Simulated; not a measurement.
# Rh3Pb3, revPBE: a self-consistent calculation at fixed positions

Program: an electronic-structure code (development build), plane waves with its own PAW datasets. The cell is disordered. It was generated, and needn't be a real material.

## Input

Lengths are in Å, energies in eV and positions fractional. Keys for the starting density, mixing and convergence are left out.

```yaml
crystal:
  lattice:
    - [3.799652, 0.037039, -0.686052]
    - [-0.616461, 5.697558, 0.661685]
    - [0.114783, -0.651143, 5.801553]
  atoms:
    - { symbol: Rh, position: [0.056068, 0.654666, 0.514204] }
    - { symbol: Rh, position: [0.496083, 0.645909, 0.153869] }
    - { symbol: Rh, position: [0.45667, 0.048013, 0.395532] }
    - { symbol: Pb, position: [0.787855, 0.925598, 0.829161] }
    - { symbol: Pb, position: [0.945427, 0.298229, 0.166374] }
    - { symbol: Pb, position: [0.560915, 0.392592, 0.739631] }
kpoints:
  mp_grid: { grid: [5, 3, 3], shift: [0.0, 0.5, 0.0] }
magnetization:
  spin_polarized: false
scf:
  occupations: { method: fermi_dirac }
  lower_state_search: "off"
hamiltonian:
  pseudopotentials: { kind: paw }
  xc: revpbe
basis:
  ecutwfc: 420
```

## Result

- Free energy: -54973.7002 eV per cell, -9162.2834 eV per atom (its zero depends on the PAW datasets)
- Energy extrapolated to zero smearing: -54973.6021 eV per cell
- Valence electrons: 93
- k-points at the start of the run: 23
- Spin: not polarised

Electrons near each atom are the smooth valence density's integral over a sphere (radii in Å: Rh 1.40, Pb 1.40). The spheres may overlap, only waves up to 11 Å⁻¹ are summed, and the values aren't ionic charges.

| Atom | Electrons |
|---|---|
| Rh 1 | 16.16 |
| Rh 2 | 16.14 |
| Rh 3 | 16.16 |
| Pb 4 | 12.13 |
| Pb 5 | 12.24 |
| Pb 6 | 12.20 |

Long-wave Fourier components of the smooth valence density, as its integral over the cell times exp(-iG·r), in electrons:

| h k l | d, Å | Re | Im |
|---|---|---|---|
| 0 0 1 | 5.765 | -7.70 | -8.40 |
| 0 1 0 | 5.729 | -5.37 | 6.73 |
| 0 1 -1 | 4.098 | -3.37 | -4.70 |
| 0 1 1 | 4.030 | -4.49 | -3.11 |
| 1 0 0 | 3.786 | -10.6 | 7.40 |
| 1 0 -1 | 3.425 | 6.40 | 6.84 |
| 1 -1 0 | 3.344 | -7.95 | 2.02 |
| 1 -1 -1 | 3.072 | 8.60 | 10.8 |
| 1 1 0 | 3.001 | -0.84 | 4.40 |
| 1 0 1 | 2.956 | -11.6 | 14.8 |
| 0 0 2 | 2.882 | -5.31 | -2.73 |
| 0 2 0 | 2.865 | 2.06 | -8.76 |
| 1 1 -1 | 2.823 | 34.4 | -20.7 |
| 1 -1 1 | 2.741 | 27.5 | 30.2 |

This state isn't known to be the ground state.
